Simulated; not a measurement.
# KCd4C3, a composed functional: a self-consistent calculation at fixed positions

Program: an electronic-structure code (development build), plane waves with its own PAW datasets. The cell is a known structure type with other elements put in, then strained and with its atoms displaced. It was generated, and needn't be a real material.

## Input

Lengths are in Å, energies in eV and positions fractional. Keys for the starting density, mixing and convergence are left out.

```yaml
crystal:
  lattice:
    - [4.367646, -0.01671, 0.132289]
    - [-2.198295, 3.529476, 0.003615]
    - [-1.830267, 1.400281, 10.984272]
  atoms:
    - { symbol: K, position: [0.465863, 0.419153, 0.51553] }
    - { symbol: Cd, position: [0.144355, 0.93961, 0.272271] }
    - { symbol: Cd, position: [0.952499, 0.119906, 0.737846] }
    - { symbol: Cd, position: [0.313622, 0.660694, 0.895785] }
    - { symbol: Cd, position: [0.703238, 0.347731, 0.102575] }
    - { symbol: C, position: [0.209836, 0.748779, 0.711486] }
    - { symbol: C, position: [0.668205, 0.11644, 0.310208] }
    - { symbol: C, position: [0.959173, 0.971048, 0.990156] }
kpoints:
  mp_grid: { grid: [5, 5, 2], shift: [0.0, 0.5, 0.0] }
magnetization:
  spin_polarized: false
scf:
  occupations: { method: fermi_dirac }
  lower_state_search: "off"
hamiltonian:
  pseudopotentials: { kind: paw }
  xc: { exchange: r2scan, correlation: pbe }
basis:
  ecutwfc: 500
```

## Result

- Free energy: -35357.3311 eV per cell, -4419.6664 eV per atom (its zero depends on the PAW datasets)
- Energy extrapolated to zero smearing: -35357.2483 eV per cell
- Valence electrons: 101
- k-points at the start of the run: 26
- Spin: not polarised

Electrons near each atom are the smooth valence density's integral over a sphere (radii in Å: K 1.40, Cd 1.40, C 1.06). The spheres may overlap, only waves up to 11 Å⁻¹ are summed, and the values aren't ionic charges.

| Atom | Electrons |
|---|---|
| K 1 | 7.85 |
| Cd 2 | 18.84 |
| Cd 3 | 18.79 |
| Cd 4 | 18.86 |
| Cd 5 | 18.70 |
| C 6 | 3.49 |
| C 7 | 3.42 |
| C 8 | 3.26 |

Long-wave Fourier components of the smooth valence density, as its integral over the cell times exp(-iG·r), in electrons:

| h k l | d, Å | Re | Im |
|---|---|---|---|
| 0 0 1 | 11.005 | 19.6 | 1.52 |
| 0 0 2 | 5.502 | -19.8 | 2.05 |
| 1 0 0 | 3.698 | 9.74 | -7.75 |
| 1 -1 -1 | 3.687 | 23.8 | -1.07 |
| 0 0 3 | 3.668 | 0.21 | 0.17 |
| 1 -1 0 | 3.658 | -3.30 | -2.17 |
| 1 0 -1 | 3.546 | -7.70 | -2.24 |
| 0 1 0 | 3.485 | 7.79 | -5.56 |
| 0 1 1 | 3.470 | -12.4 | -1.19 |
| 1 0 1 | 3.466 | 4.05 | 9.08 |
| 1 -1 -2 | 3.353 | 14.2 | 0.04 |
| 1 -1 1 | 3.289 | -53.8 | 6.71 |
| 0 1 -1 | 3.191 | -5.38 | 7.73 |
| 0 1 2 | 3.158 | -53.3 | 6.29 |

This state isn't known to be the ground state.
